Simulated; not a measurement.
# Ga4Ni2Y2, PBE: a self-consistent calculation at fixed positions

Program: an electronic-structure code (development build), plane waves with its own PAW datasets. The cell is strained, with displaced atoms. It was generated, and needn't be a real material.

## Input

Lengths are in Å, energies in eV and positions fractional. Keys for the starting density, mixing and convergence are left out.

```yaml
crystal:
  lattice:
    - [4.155971, -0.052466, 0.031646]
    - [2.141806, -5.03242, 0.031269]
    - [-0.050714, 0.020348, -6.636594]
  atoms:
    - { symbol: Ga, position: [0.38676, 0.302965, 0.909808] }
    - { symbol: Ga, position: [0.685933, 0.725736, 0.487311] }
    - { symbol: Ga, position: [0.700896, 0.649928, 0.010139] }
    - { symbol: Ga, position: [0.376402, 0.250348, 0.547263] }
    - { symbol: Ni, position: [0.799022, 0.415857, 0.737599] }
    - { symbol: Ni, position: [0.158826, 0.573803, 0.282893] }
    - { symbol: "Y", position: [0.100376, 0.828789, 0.713479] }
    - { symbol: "Y", position: [0.951399, 0.109045, 0.215943] }
kpoints:
  mp_grid: { grid: [5, 4, 3], shift: [0.5, 0.5, 0.0] }
magnetization:
  spin_polarized: false
scf:
  occupations: { method: fermi_dirac }
  lower_state_search: "off"
hamiltonian:
  pseudopotentials: { kind: paw }
  xc: pbe
basis:
  ecutwfc: 420
```

## Result

- Free energy: -34512.0088 eV per cell, -4314.0011 eV per atom (its zero depends on the PAW datasets)
- Energy extrapolated to zero smearing: -34511.9458 eV per cell
- Valence electrons: 110
- k-points at the start of the run: 30
- Spin: not polarised

Electrons near each atom are the smooth valence density's integral over a sphere (radii in Å: Ga 1.40, Ni 1.38, Y 1.40). The spheres may overlap, only waves up to 11 Å⁻¹ are summed, and the values aren't ionic charges.

| Atom | Electrons |
|---|---|
| Ga 1 | 12.29 |
| Ga 2 | 12.46 |
| Ga 3 | 12.29 |
| Ga 4 | 12.34 |
| Ni 5 | 18.17 |
| Ni 6 | 17.72 |
| Y 7 | 9.11 |
| Y 8 | 8.84 |

Long-wave Fourier components of the smooth valence density, as its integral over the cell times exp(-iG·r), in electrons:

| h k l | d, Å | Re | Im |
|---|---|---|---|
| 0 0 1 | 6.636 | -6.30 | 8.48 |
| 0 1 0 | 5.005 | -30.3 | -0.52 |
| 0 1 -1 | 4.007 | -16.9 | -0.27 |
| 0 1 1 | 3.985 | 10.6 | -6.50 |
| 1 1 0 | 3.872 | -11.8 | 3.93 |
| 1 0 0 | 3.803 | 2.32 | 5.07 |
| 1 1 -1 | 3.369 | -9.75 | -6.33 |
| 1 1 1 | 3.321 | 21.5 | -2.93 |
| 0 0 2 | 3.318 | -6.81 | 2.11 |
| 1 0 -1 | 3.316 | 13.0 | 13.6 |
| 1 0 1 | 3.283 | -14.3 | -5.44 |
| 0 1 -2 | 2.773 | 9.60 | 12.5 |
| 0 1 2 | 2.758 | 8.33 | -2.76 |
| 1 2 0 | 2.634 | 17.6 | -2.18 |

This state isn't known to be the ground state.
